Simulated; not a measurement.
# La2Ir6B4, PBE: a self-consistent calculation at fixed positions

Program: an electronic-structure code (development build), plane waves with its own PAW datasets. The cell is strained, with displaced atoms. It was generated, and needn't be a real material.

## Input

Lengths are in Å, energies in eV and positions fractional. Keys for the starting density, mixing and convergence are left out.

```yaml
crystal:
  lattice:
    - [5.607459, 0.001728, -0.021219]
    - [-2.802233, 4.966579, 0.029839]
    - [-0.023856, 0.024965, 6.227707]
  atoms:
    - { symbol: La, position: [0.990798, 0.997921, 0.98495] }
    - { symbol: La, position: [4.0e-06, 0.99352, 0.484329] }
    - { symbol: Ir, position: [0.45195, 0.990335, 0.210518] }
    - { symbol: Ir, position: [0.48666, 0.98832, 0.757607] }
    - { symbol: Ir, position: [0.475798, 0.483745, 0.232255] }
    - { symbol: Ir, position: [0.54042, 0.526242, 0.725735] }
    - { symbol: Ir, position: [0.980049, 0.48027, 0.258748] }
    - { symbol: Ir, position: [0.031671, 0.515377, 0.718386] }
    - { symbol: B, position: [0.365894, 0.68106, 0.010341] }
    - { symbol: B, position: [0.344649, 0.682425, 0.500844] }
    - { symbol: B, position: [0.688581, 0.352248, 0.011107] }
    - { symbol: B, position: [0.669372, 0.346533, 0.517623] }
kpoints:
  mp_grid: { grid: [4, 4, 3], shift: [0.5, 0.0, 0.0] }
magnetization:
  spin_polarized: false
scf:
  occupations: { method: fermi_dirac }
  lower_state_search: "off"
hamiltonian:
  pseudopotentials: { kind: paw }
  xc: pbe
basis:
  ecutwfc: 420
```

## Result

- Free energy: -84741.6806 eV per cell, -7061.8067 eV per atom (its zero depends on the PAW datasets)
- Energy extrapolated to zero smearing: -84741.5866 eV per cell
- Valence electrons: 136
- k-points at the start of the run: 24
- Spin: not polarised

Electrons near each atom are the smooth valence density's integral over a sphere (radii in Å: La 1.40, Ir 1.40, B 1.15). The spheres may overlap, only waves up to 11 Å⁻¹ are summed, and the values aren't ionic charges.

| Atom | Electrons |
|---|---|
| La 1 | 8.37 |
| La 2 | 8.36 |
| Ir 3 | 16.24 |
| Ir 4 | 16.18 |
| Ir 5 | 16.24 |
| Ir 6 | 16.26 |
| Ir 7 | 16.19 |
| Ir 8 | 16.24 |
| B 9 | 3.23 |
| B 10 | 3.12 |
| B 11 | 3.02 |
| B 12 | 3.13 |

Long-wave Fourier components of the smooth valence density, as its integral over the cell times exp(-iG·r), in electrons:

| h k l | d, Å | Re | Im |
|---|---|---|---|
| 0 1 0 | 4.967 | -17.1 | 3.19 |
| 1 0 0 | 4.885 | -16.7 | -3.95 |
| 1 -1 0 | 4.882 | -16.7 | -2.53 |
| 0 1 1 | 3.898 | 1.18 | 0.19 |
| 0 1 -1 | 3.868 | 13.0 | -1.20 |
| 1 -1 -1 | 3.862 | 1.31 | 0.47 |
| 1 0 -1 | 3.849 | -2.37 | 0.27 |
| 1 0 1 | 3.838 | -9.66 | -1.54 |
| 1 -1 1 | 3.823 | -2.92 | -0.57 |
| 0 0 2 | 3.114 | -44.7 | -11.5 |
| 1 1 0 | 2.852 | -6.80 | -6.60 |
| 1 -2 0 | 2.851 | -6.97 | -2.25 |
| 2 -1 0 | 2.804 | -7.29 | 8.09 |
| 0 1 2 | 2.648 | 21.5 | 4.30 |

This state isn't known to be the ground state.
